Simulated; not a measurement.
# H4Sn4Lu4, PBE: a self-consistent calculation at fixed positions

Program: an electronic-structure code (development build), plane waves with its own PAW datasets. The cell is a known structure type with other elements put in, at an estimated volume. It was generated, and needn't be a real material.

## Input

Lengths are in Å, energies in eV and positions fractional. Keys for the starting density, mixing and convergence are left out.

```yaml
crystal:
  lattice:
    - [6.861443, 0.0, 0.0]
    - [0.0, 4.253076, 0.0]
    - [0.0, 0.0, 7.294839]
  atoms:
    - { symbol: H, position: [0.158, 0.25, 0.562] }
    - { symbol: H, position: [0.342, 0.75, 0.062] }
    - { symbol: H, position: [0.658, 0.25, 0.938] }
    - { symbol: H, position: [0.842, 0.75, 0.438] }
    - { symbol: Sn, position: [0.794, 0.25, 0.612] }
    - { symbol: Sn, position: [0.706, 0.75, 0.112] }
    - { symbol: Sn, position: [0.294, 0.25, 0.888] }
    - { symbol: Sn, position: [0.206, 0.75, 0.388] }
    - { symbol: Lu, position: [0.495, 0.25, 0.309] }
    - { symbol: Lu, position: [0.005, 0.75, 0.809] }
    - { symbol: Lu, position: [0.995, 0.25, 0.191] }
    - { symbol: Lu, position: [0.505, 0.75, 0.691] }
kpoints:
  mp_grid: { grid: [3, 4, 3], shift: [0.5, 0.0, 0.5] }
magnetization:
  spin_polarized: false
scf:
  occupations: { method: fermi_dirac }
  lower_state_search: "off"
hamiltonian:
  pseudopotentials: { kind: paw }
  xc: pbe
basis:
  ecutwfc: 420
```

## Result

- Free energy: -83087.5519 eV per cell, -6923.9627 eV per atom (its zero depends on the PAW datasets)
- Energy extrapolated to zero smearing: -83087.4603 eV per cell
- Valence electrons: 160
- k-points at the start of the run: 12
- Spin: not polarised

Electrons near each atom are the smooth valence density's integral over a sphere (radii in Å: H 0.66, Sn 1.40, Lu 1.40). The spheres may overlap, only waves up to 11 Å⁻¹ are summed, and the values aren't ionic charges.

| Atom | Electrons |
|---|---|
| H 1 | 0.50 |
| H 2 | 0.50 |
| H 3 | 0.50 |
| H 4 | 0.50 |
| Sn 5 | 12.44 |
| Sn 6 | 12.44 |
| Sn 7 | 12.44 |
| Sn 8 | 12.44 |
| Lu 9 | 22.95 |
| Lu 10 | 22.95 |
| Lu 11 | 22.95 |
| Lu 12 | 22.95 |

Long-wave Fourier components of the smooth valence density, as its integral over the cell times exp(-iG·r), in electrons:

| h k l | d, Å | Re | Im |
|---|---|---|---|
| 1 0 1 | 4.998 | 19.8 | 0.00 |
| 1 0 -1 | 4.998 | 19.8 | 0.00 |
| 0 1 1 | 3.674 | -45.1 | 0.00 |
| 0 1 -1 | 3.674 | 45.1 | 0.00 |
| 0 0 2 | 3.647 | -47.9 | 0.00 |
| 2 0 0 | 3.431 | 41.2 | 0.00 |
| 1 1 1 | 3.239 | -22.6 | 0.00 |
| 1 1 -1 | 3.239 | -22.6 | 0.00 |
| 1 -1 1 | 3.239 | 22.6 | 0.00 |
| 1 -1 -1 | 3.239 | 22.6 | 0.00 |
| 1 0 2 | 3.221 | 33.0 | 0.00 |
| 1 0 -2 | 3.221 | -33.0 | 0.00 |
| 2 0 1 | 3.104 | -6.53 | 0.00 |
| 2 0 -1 | 3.104 | 6.53 | 0.00 |

This state isn't known to be the ground state.
